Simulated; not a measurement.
# Zr3Ge7Fe2, PBE: a self-consistent calculation at fixed positions

Program: an electronic-structure code (development build), plane waves with its own PAW datasets. The cell is a known structure type with other elements put in, then strained and with its atoms displaced. It was generated, and needn't be a real material.

## Input

Lengths are in Å, energies in eV and positions fractional. Keys for the starting density, mixing and convergence are left out.

```yaml
crystal:
  lattice:
    - [4.024636, 0.011596, -0.026373]
    - [1.977555, -12.057179, -0.053559]
    - [0.026304, -0.013432, -3.980027]
  atoms:
    - { symbol: Zr, position: [0.003002, 0.974141, 0.985532] }
    - { symbol: Zr, position: [0.303555, 0.380538, 0.544853] }
    - { symbol: Zr, position: [0.658626, 0.617708, 0.462829] }
    - { symbol: Ge, position: [0.488478, 0.999233, 0.515865] }
    - { symbol: Ge, position: [0.217834, 0.551911, 0.953278] }
    - { symbol: Ge, position: [0.764583, 0.42511, 0.059198] }
    - { symbol: Ge, position: [0.419612, 0.180963, 0.945322] }
    - { symbol: Ge, position: [0.58716, 0.855704, 0.0158] }
    - { symbol: Ge, position: [0.051811, 0.828129, 0.413606] }
    - { symbol: Ge, position: [0.916248, 0.167133, 0.423707] }
    - { symbol: Fe, position: [0.150773, 0.73042, 0.970819] }
    - { symbol: Fe, position: [0.876657, 0.259954, 0.007014] }
kpoints:
  mp_grid: { grid: [5, 2, 5], shift: [0.5, 0.5, 0.5] }
magnetization:
  spin_polarized: false
scf:
  occupations: { method: gaussian, width: 0.0188 }
  lower_state_search: "off"
hamiltonian:
  pseudopotentials: { kind: paw }
  xc: pbe
basis:
  ecutwfc: 420
```

## Result

- Free energy: -51577.0359 eV per cell, -4298.0863 eV per atom (its zero depends on the PAW datasets)
- Energy extrapolated to zero smearing: -51577.0349 eV per cell
- Valence electrons: 166
- k-points at the start of the run: 25
- Spin: not polarised

Electrons near each atom are the smooth valence density's integral over a sphere (radii in Å: Zr 1.40, Ge 1.40, Fe 1.40). The spheres may overlap, only waves up to 11 Å⁻¹ are summed, and the values aren't ionic charges.

| Atom | Electrons |
|---|---|
| Zr 1 | 10.49 |
| Zr 2 | 10.02 |
| Zr 3 | 9.88 |
| Ge 4 | 13.16 |
| Ge 5 | 13.50 |
| Ge 6 | 13.68 |
| Ge 7 | 13.25 |
| Ge 8 | 13.54 |
| Ge 9 | 13.53 |
| Ge 10 | 13.39 |
| Fe 11 | 16.34 |
| Fe 12 | 17.03 |

Long-wave Fourier components of the smooth valence density, as its integral over the cell times exp(-iG·r), in electrons:

| h k l | d, Å | Re | Im |
|---|---|---|---|
| 0 1 0 | 12.063 | 7.46 | -1.51 |
| 0 2 0 | 6.031 | -12.4 | 6.32 |
| 0 3 0 | 4.021 | -16.1 | 9.55 |
| 0 0 1 | 3.980 | 31.1 | -5.03 |
| 1 0 0 | 3.973 | 11.3 | -0.67 |
| 1 1 0 | 3.966 | 14.5 | 4.13 |
| 0 1 1 | 3.787 | -10.8 | -3.45 |
| 0 1 -1 | 3.772 | -13.8 | 1.52 |
| 1 -1 0 | 3.607 | -20.7 | 2.20 |
| 1 2 0 | 3.591 | -28.0 | 0.79 |
| 0 2 1 | 3.332 | -8.82 | 9.05 |
| 0 2 -1 | 3.311 | -20.3 | 2.06 |
| 1 -2 0 | 3.099 | -11.2 | -1.45 |
| 1 3 0 | 3.082 | -15.6 | -3.50 |

This state isn't known to be the ground state.
